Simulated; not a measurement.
# Ga2InAl2, PBE0: a self-consistent calculation at fixed positions

Program: an electronic-structure code (development build), plane waves with its own PAW datasets. The cell is a known structure type with other elements put in, then strained and with its atoms displaced. It was generated, and needn't be a real material.

## Input

Lengths are in Å, energies in eV and positions fractional. Keys for the starting density, mixing and convergence are left out.

```yaml
crystal:
  lattice:
    - [-0.029059, 4.251682, -0.057143]
    - [4.285884, -0.029059, -0.00445]
    - [2.134142, 2.184878, -5.619164]
  atoms:
    - { symbol: Ga, position: [0.43831, 0.445102, 0.192398] }
    - { symbol: Ga, position: [0.612934, 0.58695, 0.736628] }
    - { symbol: In, position: [0.961167, 0.032809, 0.033274] }
    - { symbol: Al, position: [0.7391, 0.233573, 0.513874] }
    - { symbol: Al, position: [0.327519, 0.718382, 0.564327] }
kpoints:
  mp_grid: { grid: [3, 3, 2], shift: [0, 0, 0] }
magnetization:
  spin_polarized: false
scf:
  occupations: { method: fermi_dirac }
hamiltonian:
  pseudopotentials: { kind: paw }
  xc: pbe0
basis:
  ecutwfc: 420
```

## Result

The hybrid ran on the mesh above. Its free energy and density were then corrected to a 5×5×3 mesh, by adding the change that a PBE run showed between the two meshes.

- Free energy: -14240.4733 eV per cell, -2848.0947 eV per atom (its zero depends on the PAW datasets)
- Valence electrons: 45
- k-points at the start of the run: 10
- Spin: not polarised

Electrons near each atom are the smooth valence density's integral over a sphere (radii in Å: Ga 1.40, In 1.40, Al 1.40). The spheres may overlap, only waves up to 11 Å⁻¹ are summed, and the values aren't ionic charges.

| Atom | Electrons |
|---|---|
| Ga 1 | 11.94 |
| Ga 2 | 12.60 |
| In 3 | 11.34 |
| Al 4 | 2.12 |
| Al 5 | 2.57 |

Long-wave Fourier components of the smooth valence density, as its integral over the cell times exp(-iG·r), in electrons:

| h k l | d, Å | Re | Im |
|---|---|---|---|
| 0 0 1 | 5.587 | 10.1 | -0.64 |
| 1 0 1 | 4.008 | -2.94 | -1.04 |
| 0 1 1 | 4.005 | -3.16 | -5.16 |
| 0 1 0 | 3.998 | -9.70 | 0.02 |
| 1 0 0 | 3.938 | -9.13 | 5.18 |
| 1 -1 0 | 3.039 | 24.2 | 2.57 |
| 1 1 1 | 2.997 | 23.1 | -1.59 |
| 1 0 2 | 2.839 | 18.3 | 2.48 |
| 0 1 2 | 2.814 | 18.4 | 0.24 |
| 0 1 -1 | 2.808 | 12.3 | -1.53 |
| 0 0 2 | 2.793 | -8.16 | -10.4 |
| 1 0 -1 | 2.765 | 12.9 | 0.52 |
| 1 -1 1 | 2.689 | 10.8 | 2.08 |
| 1 1 2 | 2.664 | 1.53 | -3.59 |

This state isn't known to be the ground state.
